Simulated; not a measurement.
# S4Ni4Tl2, PBEsol: a self-consistent calculation at fixed positions

Program: an electronic-structure code (development build), plane waves with its own PAW datasets. The cell is a known structure type with other elements put in, at an estimated volume. It was generated, and needn't be a real material.

## Input

Lengths are in Å, energies in eV and positions fractional. Keys for the starting density, mixing and convergence are left out.

```yaml
crystal:
  lattice:
    - [6.34935475, 0.0, 0.0]
    - [0.0, 3.10416287, 0.0]
    - [-2.42981964, 0.0, 8.79561981]
  atoms:
    - { symbol: S, position: [0.2783, 0.25, 0.9891] }
    - { symbol: S, position: [0.7217, 0.75, 0.0109] }
    - { symbol: Ni, position: [0.6645, 0.25, 0.4802] }
    - { symbol: Ni, position: [0.3355, 0.75, 0.5198] }
    - { symbol: Tl, position: [0.9971, 0.25, 0.3378] }
    - { symbol: Tl, position: [0.0029, 0.75, 0.6622] }
    - { symbol: S, position: [0.526, 0.25, 0.6933] }
    - { symbol: S, position: [0.474, 0.75, 0.3067] }
    - { symbol: Ni, position: [0.8943, 0.25, 0.8857] }
    - { symbol: Ni, position: [0.1057, 0.75, 0.1143] }
kpoints:
  mp_grid: { grid: [3, 6, 2], shift: [0.0, 0.0, 0.5] }
magnetization:
  spin_polarized: false
scf:
  occupations: { method: fermi_dirac }
  lower_state_search: "off"
hamiltonian:
  pseudopotentials: { kind: paw }
  xc: pbesol
basis:
  ecutwfc: 420
```

## Result

- Free energy: -49351.1964 eV per cell, -4935.1196 eV per atom (its zero depends on the PAW datasets)
- Energy extrapolated to zero smearing: -49351.0459 eV per cell
- Valence electrons: 122
- k-points at the start of the run: 12
- Spin: not polarised

Electrons near each atom are the smooth valence density's integral over a sphere (radii in Å: S 1.32, Ni 1.38, Tl 1.40). The spheres may overlap, only waves up to 11 Å⁻¹ are summed, and the values aren't ionic charges.

| Atom | Electrons |
|---|---|
| S 1 | 5.14 |
| S 2 | 5.14 |
| Ni 3 | 17.73 |
| Ni 4 | 17.73 |
| Tl 5 | 11.30 |
| Tl 6 | 11.30 |
| S 7 | 5.24 |
| S 8 | 5.24 |
| Ni 9 | 17.67 |
| Ni 10 | 17.67 |

Long-wave Fourier components of the smooth valence density, as its integral over the cell times exp(-iG·r), in electrons:

| h k l | d, Å | Re | Im |
|---|---|---|---|
| 0 0 1 | 8.796 | -13.7 | 0.00 |
| 1 0 0 | 6.120 | 19.6 | 0.00 |
| 1 0 -1 | 5.800 | 37.1 | 0.00 |
| 1 0 1 | 4.494 | 16.2 | 0.00 |
| 0 0 2 | 4.398 | 27.9 | 0.00 |
| 1 0 -2 | 4.130 | 7.93 | 0.00 |
| 1 0 2 | 3.191 | -36.1 | 0.00 |
| 2 0 -1 | 3.163 | 22.4 | 0.00 |
| 2 0 0 | 3.060 | 7.66 | 0.00 |
| 1 0 -3 | 2.970 | 13.5 | 0.00 |
| 0 0 3 | 2.932 | -17.4 | 0.00 |
| 0 1 1 | 2.927 | 7.79 | 0.00 |
| 0 1 -1 | 2.927 | -7.79 | 0.00 |
| 2 0 -2 | 2.900 | -3.71 | 0.00 |

This state isn't known to be the ground state.
